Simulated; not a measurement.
# Sr2Fe2O4, PBE +U: a self-consistent calculation at fixed positions

Program: an electronic-structure code (development build), plane waves with its own PAW datasets. The cell matches entry 4124111 of the Crystallography Open Database, at 1.032 times its volume per atom.

## Input

Lengths are in Å, energies in eV and positions fractional. Keys for the starting density, mixing and convergence are left out.

```yaml
crystal:
  lattice:
    - [4.03379312, 0.0, 0.0]
    - [0.0, 4.03379312, 0.0]
    - [0.0, 0.0, 7.02401344]
  atoms:
    - { symbol: Sr, position: [0.5, 0.5, 0.25] }
    - { symbol: Sr, position: [0.5, 0.5, 0.75] }
    - { symbol: Fe, position: [0.0, 0.0, 0.0], spin: 4.0 }
    - { symbol: Fe, position: [0.0, 0.0, 0.5], spin: -4.0 }
    - { symbol: O, position: [0.5, 0.0, 0.0] }
    - { symbol: O, position: [0.5, 0.0, 0.5] }
    - { symbol: O, position: [0.0, 0.5, 0.0] }
    - { symbol: O, position: [0.0, 0.5, 0.5] }
kpoints:
  mp_grid: { grid: [5, 5, 3], shift: [0.5, 0.5, 0.5] }
magnetization:
  spin_polarized: true
scf:
  occupations: { method: cold, width: 0.0244 }
hamiltonian:
  pseudopotentials: { kind: paw }
  xc: pbe
  hubbard:
    projectors: all-electron-ortho-atomic
    sites: [{ species: Fe, l: d, u_eff: 2.71 }]
basis:
  ecutwfc: 420
```

## Result

- Free energy: -18322.2774 eV per cell, -2290.2847 eV per atom (its zero depends on the PAW datasets)
- Energy extrapolated to zero smearing: -18322.2773 eV per cell
- Valence electrons: 76
- k-points at the start of the run: 12
- Spin: collinear
- Total spin moment of the cell: about 0.0 μB

Electrons near each atom are the smooth valence density's integral over a sphere (radii in Å: Sr 1.40, Fe 1.40, O 0.95). The spheres may overlap, only waves up to 11 Å⁻¹ are summed, and the values aren't ionic charges. The spin moments are the program's own, from other spheres that don't overlap.

| Atom | Electrons | Spin moment, μB |
|---|---|---|
| Sr 1 | 8.10 | 0.00 |
| Sr 2 | 8.10 | 0.00 |
| Fe 3 | 15.59 | 3.33 |
| Fe 4 | 15.59 | -3.33 |
| O 5 | 5.68 | 0.15 |
| O 6 | 5.68 | -0.15 |
| O 7 | 5.68 | 0.15 |
| O 8 | 5.68 | -0.15 |

Long-wave Fourier components of the smooth valence density, as its integral over the cell times exp(-iG·r), in electrons:

| h k l | d, Å | Re | Im |
|---|---|---|---|
| 0 1 0 | 4.034 | 13.3 | 0.00 |
| 1 0 0 | 4.034 | 13.3 | 0.00 |
| 0 0 2 | 3.512 | 33.1 | 0.00 |
| 1 1 0 | 2.852 | 13.2 | 0.00 |
| 1 -1 0 | 2.852 | 13.2 | 0.00 |
| 0 1 2 | 2.649 | 28.8 | 0.00 |
| 0 1 -2 | 2.649 | 28.8 | 0.00 |
| 1 0 2 | 2.649 | 28.8 | 0.00 |
| 1 0 -2 | 2.649 | 28.8 | 0.00 |
| 1 1 2 | 2.214 | -1.24 | 0.00 |
| 1 1 -2 | 2.214 | -1.24 | 0.00 |
| 1 -1 2 | 2.214 | -1.24 | 0.00 |
| 1 -1 -2 | 2.214 | -1.24 | 0.00 |
| 0 2 0 | 2.017 | 34.1 | 0.00 |

This state isn't known to be the ground state.
